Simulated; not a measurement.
# Cd2P2S6, a composed functional: a self-consistent calculation at fixed positions

Program: an electronic-structure code (development build), plane waves with its own PAW datasets. The cell matches entry 2101404 of the Crystallography Open Database, at 1.023 times its volume per atom.

## Input

Lengths are in Å, energies in eV and positions fractional. Keys for the starting density, mixing and convergence are left out.

```yaml
crystal:
  lattice:
    - [3.135943, 5.431611, 0.0]
    - [-3.135943, 5.431611, 0.0]
    - [-3.135943, 1.810534, 6.546654]
  atoms:
    - { symbol: Cd, position: [0.3291, 0.3418, 0.9873] }
    - { symbol: Cd, position: [0.67128, 0.65744, 0.01394] }
    - { symbol: P, position: [0.0567, 0.8866, 0.17] }
    - { symbol: P, position: [0.9424, 0.1152, 0.8271] }
    - { symbol: S, position: [0.7651, 0.1362, 0.2603] }
    - { symbol: S, position: [0.0987, 0.5048, 0.2603] }
    - { symbol: S, position: [0.3965, 0.8384, 0.2603] }
    - { symbol: S, position: [0.2303, 0.8648, 0.7413] }
    - { symbol: S, position: [0.9049, 0.489, 0.7413] }
    - { symbol: S, position: [0.6061, 0.1636, 0.7413] }
kpoints:
  mp_grid: { grid: [2, 2, 2], shift: [0, 0, 0] }
magnetization:
  spin_polarized: false
scf:
  occupations: { method: cold, width: 0.0231 }
hamiltonian:
  pseudopotentials: { kind: paw }
  xc:
    exchange: pbe
    correlation: pbe
    exx: [{ coeff: 0.348, omega: 0.574 }, { coeff: 0.126 }]
total_charge: 1
basis:
  ecutwfc: 420
```

## Result

The hybrid ran on the mesh above. Its free energy and density were then corrected to a 4×4×3 mesh, by adding the change that a PBE run showed between the two meshes.

- Free energy: -23457.5499 eV per cell, -2345.7550 eV per atom (its zero depends on the PAW datasets)
- Valence electrons: 85
- k-points at the start of the run: 8
- Spin: not polarised

Electrons near each atom are the smooth valence density's integral over a sphere (radii in Å: Cd 1.40, P 1.39, S 1.32). The spheres may overlap, only waves up to 11 Å⁻¹ are summed, and the values aren't ionic charges.

| Atom | Electrons |
|---|---|
| Cd 1 | 18.56 |
| Cd 2 | 18.55 |
| P 3 | 5.28 |
| P 4 | 5.42 |
| S 5 | 5.31 |
| S 6 | 5.31 |
| S 7 | 5.31 |
| S 8 | 5.35 |
| S 9 | 5.34 |
| S 10 | 5.34 |

Long-wave Fourier components of the smooth valence density, as its integral over the cell times exp(-iG·r), in electrons:

| h k l | d, Å | Re | Im |
|---|---|---|---|
| 0 0 1 | 6.547 | 37.8 | -0.10 |
| 0 1 1 | 5.235 | -8.69 | 0.04 |
| 1 0 0 | 5.235 | -8.69 | 0.03 |
| 1 1 0 | 5.235 | -8.69 | -0.03 |
| 0 1 0 | 4.753 | -11.9 | -0.29 |
| 1 0 -1 | 4.753 | -12.0 | -0.30 |
| 1 1 1 | 4.753 | -11.9 | 0.30 |
| 1 1 -1 | 3.642 | -12.7 | -0.26 |
| 0 1 2 | 3.642 | -12.7 | 0.26 |
| 1 0 1 | 3.642 | -12.7 | 0.26 |
| 0 0 2 | 3.273 | 8.65 | -0.09 |
| 0 1 -1 | 3.183 | -18.9 | -0.10 |
| 1 0 -2 | 3.183 | -18.9 | -0.11 |
| 1 1 2 | 3.183 | -18.9 | 0.11 |

This state isn't known to be the ground state.
